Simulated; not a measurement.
# Sb4Ti2, RPBE: a self-consistent calculation at fixed positions

Program: an electronic-structure code (development build), plane waves with its own PAW datasets. The cell is strained, with displaced atoms. It was generated, and needn't be a real material.

## Input

Lengths are in Å, energies in eV and positions fractional. Keys for the starting density, mixing and convergence are left out.

```yaml
crystal:
  lattice:
    - [-3.39869, 3.329643, 2.851806]
    - [3.379556, -3.309608, 2.806933]
    - [3.246634, 3.157552, -2.828854]
  atoms:
    - { symbol: Sb, position: [0.613442, 0.139273, 0.800071] }
    - { symbol: Sb, position: [0.142991, 0.348683, 0.476009] }
    - { symbol: Sb, position: [0.350581, 0.811142, 0.204253] }
    - { symbol: Sb, position: [0.83858, 0.64988, 0.458522] }
    - { symbol: Ti, position: [0.253738, 0.25453, 0.005712] }
    - { symbol: Ti, position: [0.76357, 0.772367, 1.3e-05] }
kpoints:
  mp_grid: { grid: [4, 4, 4], shift: [0.0, 0.0, 0.0] }
magnetization:
  spin_polarized: false
scf:
  occupations: { method: fermi_dirac }
  lower_state_search: "off"
hamiltonian:
  pseudopotentials: { kind: paw }
  xc: rpbe
basis:
  ecutwfc: 420
```

## Result

- Free energy: -30981.8112 eV per cell, -5163.6352 eV per atom (its zero depends on the PAW datasets)
- Energy extrapolated to zero smearing: -30981.7795 eV per cell
- Valence electrons: 84
- k-points at the start of the run: 36
- Spin: not polarised

Electrons near each atom are the smooth valence density's integral over a sphere (radii in Å: Sb 1.40, Ti 1.40). The spheres may overlap, only waves up to 11 Å⁻¹ are summed, and the values aren't ionic charges.

| Atom | Electrons |
|---|---|
| Sb 1 | 13.25 |
| Sb 2 | 13.27 |
| Sb 3 | 13.25 |
| Sb 4 | 13.29 |
| Ti 5 | 11.11 |
| Ti 6 | 11.07 |

Long-wave Fourier components of the smooth valence density, as its integral over the cell times exp(-iG·r), in electrons:

| h k l | d, Å | Re | Im |
|---|---|---|---|
| 1 -1 0 | 4.743 | 3.84 | 1.98 |
| 0 0 1 | 4.528 | 3.12 | -5.19 |
| 1 0 -1 | 4.315 | -1.73 | 3.45 |
| 0 1 0 | 4.288 | -0.69 | 1.64 |
| 1 0 0 | 4.277 | -1.61 | -0.99 |
| 0 1 -1 | 4.248 | -1.50 | -5.02 |
| 1 -1 -1 | 3.310 | 1.33 | 1.93 |
| 1 -1 1 | 3.241 | 6.88 | -1.58 |
| 1 1 -1 | 2.829 | 19.3 | 3.99 |
| 2 -1 -1 | 2.664 | -19.8 | 1.04 |
| 1 -2 0 | 2.644 | -19.3 | 0.40 |
| 2 -1 0 | 2.637 | 28.0 | 2.58 |
| 1 -2 1 | 2.617 | 28.4 | 1.36 |
| 1 0 -2 | 2.579 | 25.4 | -1.44 |

This state isn't known to be the ground state.
